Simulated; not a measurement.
# Ca2Cu2O4, r2SCAN: a self-consistent calculation at fixed positions

Program: an electronic-structure code (development build), plane waves with its own PAW datasets. The cell matches entry 1525980 of the Crystallography Open Database, at 1.042 times its volume per atom.

## Input

Lengths are in Å, energies in eV and positions fractional. Keys for the starting density, mixing and convergence are left out.

```yaml
crystal:
  lattice:
    - [3.95101447, 0.0, 0.0]
    - [0.0, 7.90202894, 0.0]
    - [0.0, 0.0, 3.25550615]
  atoms:
    - { symbol: Ca, position: [0.5, 0.25, 0.5] }
    - { symbol: Ca, position: [0.5, 0.75, 0.5] }
    - { symbol: Cu, position: [0.0, 0.0, 0.0], spin: 1.0 }
    - { symbol: Cu, position: [0.0, 0.5, 0.0], spin: 1.0 }
    - { symbol: O, position: [0.0, 0.25, 0.0] }
    - { symbol: O, position: [0.0, 0.75, 0.0] }
    - { symbol: O, position: [0.5, 0.0, 0.0] }
    - { symbol: O, position: [0.5, 0.5, 0.0] }
kpoints:
  mp_grid: { grid: [5, 3, 6], shift: [0.0, 0.5, 0.0] }
magnetization:
  spin_polarized: true
scf:
  occupations: { method: gaussian, width: 0.0275 }
hamiltonian:
  pseudopotentials: { kind: paw }
  xc: r2scan
basis:
  ecutwfc: 500
```

## Result

- Free energy: -19185.4137 eV per cell, -2398.1767 eV per atom (its zero depends on the PAW datasets)
- Energy extrapolated to zero smearing: -19185.4134 eV per cell
- Valence electrons: 82
- k-points at the start of the run: 46 (the crystal's symmetry wasn't imposed)
- Spin: collinear
- Total spin moment of the cell: about 0.0 μB

Electrons near each atom are the smooth valence density's integral over a sphere (radii in Å: Ca 1.40, Cu 1.40, O 0.95). The spheres may overlap, only waves up to 11 Å⁻¹ are summed, and the values aren't ionic charges. The spin moments are the program's own, from other spheres that don't overlap.

| Atom | Electrons | Spin moment, μB |
|---|---|---|
| Ca 1 | 8.44 | 0.00 |
| Ca 2 | 8.44 | 0.00 |
| Cu 3 | 18.93 | -0.14 |
| Cu 4 | 18.93 | 0.14 |
| O 5 | 5.67 | 0.00 |
| O 6 | 5.67 | 0.00 |
| O 7 | 5.67 | -0.03 |
| O 8 | 5.67 | 0.03 |

Long-wave Fourier components of the smooth valence density, as its integral over the cell times exp(-iG·r), in electrons:

| h k l | d, Å | Re | Im |
|---|---|---|---|
| 0 2 0 | 3.951 | 18.2 | 0.00 |
| 1 0 0 | 3.951 | 18.2 | 0.00 |
| 0 0 1 | 3.256 | 37.0 | 0.00 |
| 1 2 0 | 2.794 | 21.3 | 0.00 |
| 1 -2 0 | 2.794 | 21.3 | 0.00 |
| 0 2 1 | 2.513 | 36.0 | 0.00 |
| 0 2 -1 | 2.513 | 36.0 | 0.00 |
| 1 0 1 | 2.513 | 36.0 | 0.00 |
| 1 0 -1 | 2.513 | 36.0 | 0.00 |
| 1 2 1 | 2.120 | 3.05 | 0.00 |
| 1 2 -1 | 2.120 | 3.05 | 0.00 |
| 1 -2 1 | 2.120 | 3.05 | 0.00 |
| 1 -2 -1 | 2.120 | 3.05 | 0.00 |
| 0 4 0 | 1.976 | 41.6 | 0.00 |

This state isn't known to be the ground state.
